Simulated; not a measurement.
# Ti2N2Br2, PBE +U: a self-consistent calculation at fixed positions

Program: an electronic-structure code (development build), plane waves with its own PAW datasets. The cell is strained, with displaced atoms. It was generated, and needn't be a real material.

## Input

Lengths are in Å, energies in eV and positions fractional. Keys for the starting density, mixing and convergence are left out.

```yaml
crystal:
  lattice:
    - [3.871303, -0.010635, -0.00573]
    - [-0.00907, 3.2942, 0.014139]
    - [-0.012158, 0.035177, 8.275079]
  atoms:
    - { symbol: Ti, position: [0.022876, 0.494245, 0.080236], spin: 1, spin_axis: [-0.17631, 0.86192, -0.4754] }
    - { symbol: Ti, position: [0.509667, 0.004314, 0.939123], spin: 1, spin_axis: [0.62023, 0.36627, -0.69366] }
    - { symbol: "N", position: [0.992666, 0.99576, 0.962548] }
    - { symbol: "N", position: [0.507187, 0.478645, 0.052547] }
    - { symbol: Br, position: [0.988468, 0.014327, 0.326507] }
    - { symbol: Br, position: [0.493763, 0.479253, 0.688325] }
kpoints:
  mp_grid: { grid: [5, 6, 2], shift: [0.0, 0.0, 0.5] }
magnetization:
  noncollinear: true
  spin_orbit: false
scf:
  occupations: { method: fermi_dirac }
hamiltonian:
  pseudopotentials: { kind: paw }
  xc: pbe
  hubbard:
    sites: [{ species: Ti, l: d, u_eff: 1.2 }]
    projectors: all-electron-ortho-atomic
basis:
  ecutwfc: 420
```

## Result

- Free energy: -11338.8692 eV per cell, -1889.8115 eV per atom (its zero depends on the PAW datasets)
- Energy extrapolated to zero smearing: -11338.8654 eV per cell
- Valence electrons: 48
- k-points at the start of the run: 60
- Spin: spinor wavefunctions, with every site's spin moment under 0.01 μB

Electrons near each atom are the smooth valence density's integral over a sphere (radii in Å: Ti 1.40, N 1.02, Br 1.40). The spheres may overlap, only waves up to 11 Å⁻¹ are summed, and the values aren't ionic charges.

| Atom | Electrons |
|---|---|
| Ti 1 | 12.04 |
| Ti 2 | 12.14 |
| N 3 | 5.17 |
| N 4 | 5.20 |
| Br 5 | 6.11 |
| Br 6 | 6.09 |

Eigenvalues of the Hubbard occupation matrices (spin and orbital together):

- Ti 1 3d: 0.18 0.18 0.21 0.21 0.22 0.22 0.32 0.32 0.35 0.35
- Ti 2 3d: 0.19 0.19 0.21 0.21 0.22 0.22 0.31 0.31 0.36 0.36

Long-wave Fourier components of the smooth valence density, as the integral over the cell of the density times exp(-iG·r), in electrons:

| h k l | d, Å | Re | Im |
|---|---|---|---|
| 0 0 1 | 8.275 | 23.7 | -1.38 |
| 0 0 2 | 4.137 | 12.4 | -1.49 |
| 1 0 0 | 3.871 | -0.08 | -0.20 |
| 1 0 -1 | 3.510 | -0.32 | 11.0 |
| 1 0 1 | 3.503 | -1.04 | -11.5 |
| 0 1 0 | 3.294 | 0.05 | -1.66 |
| 0 1 1 | 3.070 | 0.14 | 2.28 |
| 0 1 -1 | 3.052 | 0.36 | -3.34 |
| 1 0 -2 | 2.831 | 0.67 | 3.26 |
| 1 0 2 | 2.823 | -1.97 | -3.32 |
| 0 0 3 | 2.758 | 12.2 | -1.87 |
| 0 1 2 | 2.588 | 1.40 | 15.9 |
| 0 1 -2 | 2.566 | 2.20 | -16.1 |
| 1 -1 0 | 2.516 | -2.60 | 0.98 |

This state isn't known to be the ground state.
